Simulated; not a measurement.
# NbF6Rb2, PBE: a self-consistent calculation at fixed positions

Program: an electronic-structure code (development build), plane waves with its own PAW datasets. The cell is a slab in vacuum. It was generated, and needn't be a real material.

## Input

Lengths are in Å, energies in eV and positions fractional. Keys for the starting density, mixing and convergence are left out.

```yaml
crystal:
  lattice:
    - [4.860806, 0.0, 0.0]
    - [-0.034827, -6.197641, 0.0]
    - [0.0, 0.0, 14.026021]
  atoms:
    - { symbol: Nb, position: [0.981257, 0.225658, 0.194256] }
    - { symbol: F, position: [0.212108, 0.00668, 0.242484] }
    - { symbol: F, position: [0.224753, 0.493063, 0.22713] }
    - { symbol: F, position: [0.192074, 0.274381, 0.085197] }
    - { symbol: F, position: [0.7687, 0.502957, 0.105204] }
    - { symbol: F, position: [0.78118, 0.240086, 0.320434] }
    - { symbol: F, position: [0.796163, 0.012448, 0.132275] }
    - { symbol: Rb, position: [0.658092, 0.731777, 0.31215] }
    - { symbol: Rb, position: [0.323549, 0.734412, 0.059794] }
kpoints:
  mp_grid: { grid: [4, 3, 1], shift: [0.0, 0.5, 0.0] }
magnetization:
  spin_polarized: true
scf:
  occupations: { method: fermi_dirac, width: 0.0895 }
hamiltonian:
  pseudopotentials: { kind: paw }
  xc: pbe
basis:
  ecutwfc: 420
```

## Result

- Free energy: -15945.4952 eV per cell, -1771.7217 eV per atom (its zero depends on the PAW datasets)
- Energy extrapolated to zero smearing: -15945.4367 eV per cell
- Valence electrons: 73
- k-points at the start of the run: 7
- Spin: collinear
- Total spin moment of the cell: about 1.0 μB

Electrons near each atom are the smooth valence density's integral over a sphere (radii in Å: Nb 1.40, F 0.96, Rb 1.40). The spheres may overlap, only waves up to 11 Å⁻¹ are summed, and the values aren't ionic charges. The spin moments are the program's own, from other spheres that don't overlap.

| Atom | Electrons | Spin moment, μB |
|---|---|---|
| Nb 1 | 12.18 | 0.39 |
| F 2 | 6.76 | 0.03 |
| F 3 | 6.71 | 0.01 |
| F 4 | 6.76 | 0.01 |
| F 5 | 6.66 | 0.00 |
| F 6 | 6.70 | 0.01 |
| F 7 | 6.79 | 0.02 |
| Rb 8 | 7.43 | 0.00 |
| Rb 9 | 7.45 | 0.00 |

Long-wave Fourier components of the smooth valence density, as its integral over the cell times exp(-iG·r), in electrons:

| h k l | d, Å | Re | Im |
|---|---|---|---|
| 0 0 1 | 14.026 | 23.6 | -56.0 |
| 0 0 2 | 7.013 | -21.6 | -23.7 |
| 0 1 0 | 6.198 | -0.75 | -10.8 |
| 0 1 1 | 5.669 | -13.3 | -3.83 |
| 0 1 -1 | 5.669 | 8.47 | -1.68 |
| 1 0 0 | 4.861 | 11.9 | 1.05 |
| 0 0 3 | 4.675 | -4.83 | -1.15 |
| 0 1 2 | 4.644 | -11.1 | 10.1 |
| 0 1 -2 | 4.644 | 2.83 | 7.28 |
| 1 0 1 | 4.593 | 7.64 | -17.6 |
| 1 0 -1 | 4.593 | 3.00 | 4.54 |
| 1 0 2 | 3.995 | -14.4 | -11.1 |
| 1 0 -2 | 3.995 | -1.87 | 8.28 |
| 1 -1 0 | 3.835 | 1.57 | 18.0 |

This state isn't known to be the ground state.
